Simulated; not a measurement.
# Cr2Pb4, r2SCAN: a self-consistent calculation at fixed positions

Program: an electronic-structure code (development build), plane waves with its own PAW datasets. The cell is strained, with displaced atoms. It was generated, and needn't be a real material.

## Input

Lengths are in Å, energies in eV and positions fractional. Keys for the starting density, mixing and convergence are left out.

```yaml
crystal:
  lattice:
    - [0.003863, 5.655922, 0.054935]
    - [6.988003, -2.823197, -0.000877]
    - [3.001929, -0.06056, -6.451083]
  atoms:
    - { symbol: Cr, position: [0.767323, 0.597168, 0.648085] }
    - { symbol: Cr, position: [0.184323, 0.345052, 0.375864] }
    - { symbol: Pb, position: [0.154337, 0.273825, 0.903602] }
    - { symbol: Pb, position: [0.847788, 0.70077, 0.125276] }
    - { symbol: Pb, position: [0.535782, 0.04576, 0.740013] }
    - { symbol: Pb, position: [0.480533, 0.940091, 0.273033] }
kpoints:
  mp_grid: { grid: [4, 3, 3], shift: [0.5, 0.5, 0.0] }
magnetization:
  spin_polarized: false
scf:
  occupations: { method: fermi_dirac }
  lower_state_search: "off"
hamiltonian:
  pseudopotentials: { kind: paw }
  xc: r2scan
basis:
  ecutwfc: 500
```

## Result

- Free energy: -54435.4044 eV per cell, -9072.5674 eV per atom (its zero depends on the PAW datasets)
- Energy extrapolated to zero smearing: -54435.2042 eV per cell
- Valence electrons: 84
- k-points at the start of the run: 18
- Spin: not polarised

Electrons near each atom are the smooth valence density's integral over a sphere (radii in Å: Cr 1.40, Pb 1.40). The spheres may overlap, only waves up to 11 Å⁻¹ are summed, and the values aren't ionic charges.

| Atom | Electrons |
|---|---|
| Cr 1 | 12.55 |
| Cr 2 | 12.53 |
| Pb 3 | 11.86 |
| Pb 4 | 11.85 |
| Pb 5 | 11.84 |
| Pb 6 | 11.83 |

Long-wave Fourier components of the smooth valence density, as its integral over the cell times exp(-iG·r), in electrons:

| h k l | d, Å | Re | Im |
|---|---|---|---|
| 0 0 1 | 6.462 | -0.69 | -0.32 |
| 0 1 0 | 6.348 | -0.33 | -2.63 |
| 0 1 1 | 5.938 | 13.9 | -0.29 |
| 1 0 0 | 5.184 | -3.04 | 1.96 |
| 1 -1 0 | 5.148 | 5.14 | 0.46 |
| 1 -1 -1 | 4.453 | -3.12 | -0.86 |
| 1 0 1 | 4.384 | -2.10 | -3.36 |
| 0 1 -1 | 3.802 | -1.82 | 2.21 |
| 1 0 -1 | 3.772 | 14.9 | 2.49 |
| 1 -1 1 | 3.703 | 11.9 | -1.44 |
| 0 1 2 | 3.540 | 14.9 | -0.44 |
| 1 -2 -1 | 3.532 | 3.84 | -1.14 |
| 1 1 1 | 3.520 | 3.61 | 5.42 |
| 0 2 1 | 3.484 | 7.23 | 3.69 |

This state isn't known to be the ground state.
